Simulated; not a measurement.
# Zr3Ir4, r2SCAN: a self-consistent calculation at fixed positions

Program: an electronic-structure code (development build), plane waves with its own PAW datasets. The cell is a crystal's, with a point defect. It was generated, and needn't be a real material.

## Input

Lengths are in Å, energies in eV and positions fractional. Keys for the starting density, mixing and convergence are left out.

```yaml
crystal:
  lattice:
    - [6.8319, -0.063016, -0.018085]
    - [-0.041916, 4.528584, 0.001638]
    - [-0.014675, 0.001998, 5.613346]
  atoms:
    - { symbol: Zr, position: [0.151078, 0.289906, 0.081444] }
    - { symbol: Zr, position: [0.278488, 0.825277, 0.606915] }
    - { symbol: Zr, position: [0.674956, 0.238216, 0.377636] }
    - { symbol: Ir, position: [0.05879, 0.278155, 0.570149] }
    - { symbol: Ir, position: [0.418624, 0.725788, 0.079386] }
    - { symbol: Ir, position: [0.55056, 0.206178, 0.873397] }
    - { symbol: Ir, position: [0.957846, 0.730869, 0.363426] }
kpoints:
  mp_grid: { grid: [3, 4, 3], shift: [0.5, 0.0, 0.5] }
magnetization:
  spin_polarized: false
scf:
  occupations: { method: gaussian, width: 0.0132 }
  lower_state_search: "off"
hamiltonian:
  pseudopotentials: { kind: paw }
  xc: r2scan
basis:
  ecutwfc: 500
```

## Result

- Free energy: -60379.2535 eV per cell, -8625.6076 eV per atom (its zero depends on the PAW datasets)
- Energy extrapolated to zero smearing: -60379.2533 eV per cell
- Valence electrons: 104
- k-points at the start of the run: 19
- Spin: not polarised

Electrons near each atom are the smooth valence density's integral over a sphere (radii in Å: Zr 1.40, Ir 1.40). The spheres may overlap, only waves up to 11 Å⁻¹ are summed, and the values aren't ionic charges.

| Atom | Electrons |
|---|---|
| Zr 1 | 9.83 |
| Zr 2 | 10.00 |
| Zr 3 | 9.74 |
| Ir 4 | 16.16 |
| Ir 5 | 15.89 |
| Ir 6 | 15.81 |
| Ir 7 | 16.01 |

Long-wave Fourier components of the smooth valence density, as its integral over the cell times exp(-iG·r), in electrons:

| h k l | d, Å | Re | Im |
|---|---|---|---|
| 1 0 0 | 6.831 | 0.69 | -13.4 |
| 0 0 1 | 5.613 | -5.64 | -6.59 |
| 0 1 0 | 4.528 | 0.04 | -8.44 |
| 1 0 -1 | 4.348 | -35.4 | 2.98 |
| 1 0 1 | 4.326 | -24.7 | -13.8 |
| 1 -1 0 | 3.807 | -15.9 | 1.77 |
| 1 1 0 | 3.742 | 2.27 | 0.23 |
| 0 1 1 | 3.525 | 13.9 | 5.21 |
| 0 1 -1 | 3.523 | -15.9 | -6.41 |
| 2 0 0 | 3.416 | 20.1 | -8.22 |
| 1 -1 -1 | 3.156 | 1.55 | 11.4 |
| 1 -1 1 | 3.146 | 2.55 | 3.01 |
| 1 1 -1 | 3.117 | -2.34 | 0.65 |
| 1 1 1 | 3.111 | 3.97 | 0.65 |

This state isn't known to be the ground state.
